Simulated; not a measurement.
# Cl2N2Ti2, a composed functional: a self-consistent calculation at fixed positions

Program: an electronic-structure code (development build), plane waves with its own PAW datasets. The cell matches entry 1537490 of the Crystallography Open Database, at 1.038 times its volume per atom.

## Input

Lengths are in Å, energies in eV and positions fractional. Keys for the starting density, mixing and convergence are left out.

```yaml
crystal:
  lattice:
    - [3.986187, 0.0, 0.0]
    - [0.0, 3.298704, 0.0]
    - [0.0, 0.0, 7.900487]
  atoms:
    - { symbol: Cl, position: [0.0, 0.0, 0.33] }
    - { symbol: Cl, position: [0.5, 0.5, 0.67] }
    - { symbol: "N", position: [0.0, 0.0, 0.95] }
    - { symbol: "N", position: [0.5, 0.5, 0.05] }
    - { symbol: Ti, position: [0.0, 0.5, 0.1], spin: 1.0 }
    - { symbol: Ti, position: [0.5, 0.0, 0.9], spin: 1.0 }
kpoints:
  mp_grid: { grid: [3, 3, 1], shift: [0, 0, 0] }
magnetization:
  spin_polarized: true
scf:
  occupations: { method: fermi_dirac }
hamiltonian:
  pseudopotentials: { kind: paw }
  xc:
    exchange: hjs_pbesol
    correlation: pbesol
    exx: { coeff: 0.253, omega: 0.197 }
basis:
  ecutwfc: 420
```

## Result

The hybrid ran on the mesh above. Its free energy and density were then corrected to a 5×6×3 mesh, by adding the change that a PBEsol run showed between the two meshes.

- Free energy: -7866.2787 eV per cell, -1311.0465 eV per atom (its zero depends on the PAW datasets)
- Valence electrons: 48
- k-points at the start of the run: 4
- Spin: collinear, with every site's spin moment under 0.01 μB

Electrons near each atom are the smooth valence density's integral over a sphere (radii in Å: Cl 1.28, N 1.02, Ti 1.40). The spheres may overlap, only waves up to 11 Å⁻¹ are summed, and the values aren't ionic charges.

| Atom | Electrons |
|---|---|
| Cl 1 | 6.24 |
| Cl 2 | 6.24 |
| N 3 | 5.00 |
| N 4 | 5.00 |
| Ti 5 | 11.39 |
| Ti 6 | 11.39 |

Long-wave Fourier components of the smooth valence density, as its integral over the cell times exp(-iG·r), in electrons:

| h k l | d, Å | Re | Im |
|---|---|---|---|
| 0 0 1 | 7.901 | 20.5 | 0.00 |
| 0 0 2 | 3.950 | 6.89 | 0.00 |
| 1 0 1 | 3.559 | 0.00 | -14.4 |
| 1 0 -1 | 3.559 | 0.00 | 14.4 |
| 0 1 1 | 3.044 | 0.00 | 4.23 |
| 0 1 -1 | 3.044 | 0.00 | -4.23 |
| 1 0 2 | 2.806 | 0.00 | -3.76 |
| 1 0 -2 | 2.806 | 0.00 | 3.76 |
| 0 0 3 | 2.634 | 5.45 | 0.00 |
| 1 1 0 | 2.541 | -1.10 | 0.00 |
| 1 -1 0 | 2.541 | -1.10 | 0.00 |
| 0 1 2 | 2.532 | 0.00 | 19.5 |
| 0 1 -2 | 2.532 | 0.00 | -19.5 |
| 1 1 1 | 2.419 | -6.43 | 0.00 |

This state isn't known to be the ground state.
